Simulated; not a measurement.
# OsZr, r2SCAN: a self-consistent calculation at fixed positions

Program: an electronic-structure code (development build), plane waves with its own PAW datasets. The cell is a known structure type with other elements put in, at an estimated volume. It was generated, and needn't be a real material.

## Input

Lengths are in Å, energies in eV and positions fractional. Keys for the starting density, mixing and convergence are left out.

```yaml
crystal:
  lattice:
    - [3.11737702, 0.0, 0.0]
    - [0.0, 3.11737702, 0.0]
    - [0.0, 0.0, 3.11737702]
  atoms:
    - { symbol: Os, position: [0.5, 0.5, 0.5] }
    - { symbol: Zr, position: [0.0, 0.0, 0.0] }
kpoints:
  mp_grid: { grid: [6, 6, 6], shift: [0.0, 0.0, 0.0] }
magnetization:
  spin_polarized: false
scf:
  occupations: { method: fermi_dirac, width: 0.114 }
  lower_state_search: "off"
hamiltonian:
  pseudopotentials: { kind: paw }
  xc: r2scan
basis:
  ecutwfc: 500
```

## Result

- Free energy: -15593.3066 eV per cell, -7796.6533 eV per atom (its zero depends on the PAW datasets)
- Energy extrapolated to zero smearing: -15593.2922 eV per cell
- Valence electrons: 28
- k-points at the start of the run: 20
- Spin: not polarised

Electrons near each atom are the smooth valence density's integral over a sphere (radii in Å: Os 1.40, Zr 1.40). The spheres may overlap, only waves up to 11 Å⁻¹ are summed, and the values aren't ionic charges.

| Atom | Electrons |
|---|---|
| Os 1 | 15.27 |
| Zr 2 | 10.66 |

Long-wave Fourier components of the smooth valence density, as its integral over the cell times exp(-iG·r), in electrons:

| h k l | d, Å | Re | Im |
|---|---|---|---|
| 0 0 1 | 3.117 | -3.26 | 0.00 |
| 0 1 0 | 3.117 | -3.26 | 0.00 |
| 1 0 0 | 3.117 | -3.26 | 0.00 |
| 0 1 1 | 2.204 | 9.83 | 0.00 |
| 0 1 -1 | 2.204 | 9.83 | 0.00 |
| 1 0 1 | 2.204 | 9.83 | 0.00 |
| 1 0 -1 | 2.204 | 9.83 | 0.00 |
| 1 1 0 | 2.204 | 9.83 | 0.00 |
| 1 -1 0 | 2.204 | 9.83 | 0.00 |
| 1 1 1 | 1.800 | -1.58 | 0.00 |
| 1 1 -1 | 1.800 | -1.58 | 0.00 |
| 1 -1 1 | 1.800 | -1.58 | 0.00 |
| 1 -1 -1 | 1.800 | -1.58 | 0.00 |
| 0 0 2 | 1.559 | 4.40 | 0.00 |

This state isn't known to be the ground state.
